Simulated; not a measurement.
# S8La6, a composed functional: a self-consistent calculation at fixed positions

Program: an electronic-structure code (development build), plane waves with its own PAW datasets. The cell is a known structure type with other elements put in, at an estimated volume. It was generated, and needn't be a real material.

## Input

Lengths are in Å, energies in eV and positions fractional. Keys for the starting density, mixing and convergence are left out.

```yaml
crystal:
  lattice:
    - [-4.413893, 4.413893, 4.413893]
    - [4.413893, -4.413893, 4.413893]
    - [4.413893, 4.413893, -4.413893]
  atoms:
    - { symbol: S, position: [0.15, 0.15, 0.15] }
    - { symbol: S, position: [0.85, 0.5, 0.0] }
    - { symbol: S, position: [0.5, 0.0, 0.35] }
    - { symbol: S, position: [0.0, 0.85, 0.5] }
    - { symbol: S, position: [0.35, 0.5, 0.0] }
    - { symbol: S, position: [0.65, 0.65, 0.65] }
    - { symbol: S, position: [0.0, 0.35, 0.5] }
    - { symbol: S, position: [0.5, 0.0, 0.85] }
    - { symbol: La, position: [0.25, 0.625, 0.375] }
    - { symbol: La, position: [0.375, 0.25, 0.625] }
    - { symbol: La, position: [0.75, 0.875, 0.125] }
    - { symbol: La, position: [0.125, 0.75, 0.875] }
    - { symbol: La, position: [0.625, 0.375, 0.25] }
    - { symbol: La, position: [0.875, 0.125, 0.75] }
kpoints:
  mp_grid: { grid: [3, 3, 3], shift: [0.5, 0.5, 0.5] }
magnetization:
  spin_polarized: false
scf:
  occupations: { method: cold, width: 0.0112 }
  lower_state_search: "off"
hamiltonian:
  pseudopotentials: { kind: paw }
  xc: { exchange: r2scan, correlation: pbesol }
basis:
  ecutwfc: 500
```

## Result

- Free energy: -44953.7617 eV per cell, -3210.9830 eV per atom (its zero depends on the PAW datasets)
- Energy extrapolated to zero smearing: -44953.7614 eV per cell
- Valence electrons: 114
- k-points at the start of the run: 4
- Spin: not polarised

Electrons near each atom are the smooth valence density's integral over a sphere (radii in Å: S 1.32, La 1.40). The spheres may overlap, only waves up to 11 Å⁻¹ are summed, and the values aren't ionic charges.

| Atom | Electrons |
|---|---|
| S 1 | 5.43 |
| S 2 | 5.43 |
| S 3 | 5.43 |
| S 4 | 5.43 |
| S 5 | 5.43 |
| S 6 | 5.43 |
| S 7 | 5.43 |
| S 8 | 5.43 |
| La 9 | 8.13 |
| La 10 | 8.13 |
| La 11 | 8.13 |
| La 12 | 8.13 |
| La 13 | 8.13 |
| La 14 | 8.13 |

Long-wave Fourier components of the smooth valence density, as its integral over the cell times exp(-iG·r), in electrons:

| h k l | d, Å | Re | Im |
|---|---|---|---|
| 0 1 1 | 3.604 | 1.21 | 7.97 |
| 0 1 -2 | 3.604 | 1.21 | 7.97 |
| 1 0 1 | 3.604 | 1.21 | 7.97 |
| 1 0 -2 | 3.604 | -1.21 | -7.97 |
| 1 -2 0 | 3.604 | 1.21 | 7.97 |
| 1 -2 1 | 3.604 | -1.21 | -7.97 |
| 2 -1 0 | 3.604 | -1.21 | 7.97 |
| 2 -1 -1 | 3.604 | -1.21 | 7.97 |
| 0 2 -1 | 3.604 | -1.21 | 7.97 |
| 1 1 0 | 3.604 | 1.21 | 7.97 |
| 1 1 -2 | 3.604 | -1.21 | -7.97 |
| 2 0 -1 | 3.604 | 1.21 | -7.97 |
| 0 0 2 | 3.121 | -0.42 | 0.00 |
| 0 2 0 | 3.121 | -0.42 | 0.00 |

This state isn't known to be the ground state.
